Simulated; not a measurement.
# SiF5ClN2, r2SCAN: a self-consistent calculation at fixed positions

Program: an electronic-structure code (development build), plane waves with its own PAW datasets. The cell is a crystal's, with a point defect. It was generated, and needn't be a real material.

## Input

Lengths are in Å, energies in eV and positions fractional. Keys for the starting density, mixing and convergence are left out.

```yaml
crystal:
  lattice:
    - [5.93427, -0.022349, 0.012852]
    - [-2.98649, 5.103847, -0.011887]
    - [0.010643, -0.005222, 4.908072]
  atoms:
    - { symbol: Si, position: [0.999293, 0.003155, 0.995677] }
    - { symbol: F, position: [0.143591, 0.868458, 0.203858] }
    - { symbol: F, position: [0.133723, 0.266882, 0.201077] }
    - { symbol: F, position: [0.725784, 0.869377, 0.198172] }
    - { symbol: F, position: [0.869222, 0.138107, 0.801724] }
    - { symbol: F, position: [0.265392, 0.128288, 0.795935] }
    - { symbol: Cl, position: [0.856147, 0.719566, 0.798013] }
    - { symbol: "N", position: [0.335211, 0.667098, 0.250386] }
    - { symbol: "N", position: [0.661497, 0.32657, 0.750745] }
kpoints:
  mp_grid: { grid: [4, 4, 4], shift: [0.0, 0.5, 0.5] }
magnetization:
  spin_polarized: false
scf:
  occupations: { method: fermi_dirac, width: 0.0552 }
  lower_state_search: "off"
hamiltonian:
  pseudopotentials: { kind: paw }
  xc: r2scan
basis:
  ecutwfc: 500
```

## Result

- Free energy: -6526.5372 eV per cell, -725.1708 eV per atom (its zero depends on the PAW datasets)
- Energy extrapolated to zero smearing: -6526.5289 eV per cell
- Valence electrons: 56
- k-points at the start of the run: 32
- Spin: not polarised

Electrons near each atom are the smooth valence density's integral over a sphere (radii in Å: Si 1.40, F 0.96, Cl 1.28, N 1.02). The spheres may overlap, only waves up to 11 Å⁻¹ are summed, and the values aren't ionic charges.

| Atom | Electrons |
|---|---|
| Si 1 | 8.09 |
| F 2 | 6.72 |
| F 3 | 6.76 |
| F 4 | 6.75 |
| F 5 | 6.78 |
| F 6 | 6.78 |
| Cl 7 | 6.59 |
| N 8 | 3.91 |
| N 9 | 4.07 |

Long-wave Fourier components of the smooth valence density, as its integral over the cell times exp(-iG·r), in electrons:

| h k l | d, Å | Re | Im |
|---|---|---|---|
| 1 -1 0 | 5.144 | 12.4 | 0.97 |
| 1 0 0 | 5.111 | 12.4 | -0.96 |
| 0 1 0 | 5.093 | 14.0 | -1.39 |
| 0 0 1 | 4.908 | 13.4 | -0.92 |
| 1 -1 1 | 3.560 | 15.6 | 0.09 |
| 1 0 1 | 3.545 | -5.37 | -0.72 |
| 1 -1 -1 | 3.543 | -5.52 | 1.49 |
| 0 1 -1 | 3.538 | -7.26 | -0.50 |
| 1 0 -1 | 3.535 | 15.5 | 0.62 |
| 0 1 1 | 3.530 | 18.5 | -0.65 |
| 2 -1 0 | 2.967 | -2.26 | 0.28 |
| 1 -2 0 | 2.957 | 1.53 | 1.34 |
| 1 1 0 | 2.937 | 1.75 | -2.25 |
| 2 -2 0 | 2.572 | -14.6 | 2.62 |

This state isn't known to be the ground state.
